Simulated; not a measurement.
# ScAg, PBE: a self-consistent calculation at fixed positions

Program: an electronic-structure code (development build), plane waves with its own PAW datasets. The cell is a known structure type with other elements put in, then strained and with its atoms displaced. It was generated, and needn't be a real material.

## Input

Lengths are in Å, energies in eV and positions fractional. Keys for the starting density, mixing and convergence are left out.

```yaml
crystal:
  lattice:
    - [3.402912, -0.006738, 0.052305]
    - [-0.006738, 3.482145, 0.018411]
    - [0.052305, 0.018411, 3.458577]
  atoms:
    - { symbol: Sc, position: [0.42136, 0.550479, 0.490267] }
    - { symbol: Ag, position: [0.028556, 0.968246, 0.957967] }
kpoints:
  mp_grid: { grid: [5, 5, 5], shift: [0.5, 0.5, 0.5] }
magnetization:
  spin_polarized: false
scf:
  occupations: { method: methfessel_paxton, width: 0.0168 }
  lower_state_search: "off"
hamiltonian:
  pseudopotentials: { kind: paw }
  xc: pbe
basis:
  ecutwfc: 420
```

## Result

- Free energy: -9726.5082 eV per cell, -4863.2541 eV per atom (its zero depends on the PAW datasets)
- Energy extrapolated to zero smearing: -9726.5082 eV per cell
- Valence electrons: 30
- k-points at the start of the run: 63
- Spin: not polarised

Electrons near each atom are the smooth valence density's integral over a sphere (radii in Å: Sc 1.40, Ag 1.40). The spheres may overlap, only waves up to 11 Å⁻¹ are summed, and the values aren't ionic charges.

| Atom | Electrons |
|---|---|
| Sc 1 | 9.53 |
| Ag 2 | 18.20 |

Long-wave Fourier components of the smooth valence density, as its integral over the cell times exp(-iG·r), in electrons:

| h k l | d, Å | Re | Im |
|---|---|---|---|
| 0 1 0 | 3.482 | 6.94 | 5.00 |
| 0 0 1 | 3.457 | 6.37 | 3.20 |
| 1 0 0 | 3.402 | 7.41 | -5.78 |
| 0 1 1 | 2.467 | 14.5 | 3.44 |
| 1 0 1 | 2.463 | 15.0 | 3.64 |
| 0 1 -1 | 2.440 | 15.3 | -2.59 |
| 1 -1 0 | 2.438 | 13.3 | -0.17 |
| 1 1 0 | 2.428 | 15.5 | 1.11 |
| 1 0 -1 | 2.389 | 13.8 | -2.30 |
| 1 1 1 | 2.015 | 3.95 | 1.36 |
| 1 -1 1 | 2.006 | 5.55 | -4.14 |
| 1 -1 -1 | 1.979 | 3.50 | -7.65 |
| 1 1 -1 | 1.960 | 3.79 | -2.41 |
| 0 2 0 | 1.741 | 8.81 | 0.68 |

This state isn't known to be the ground state.
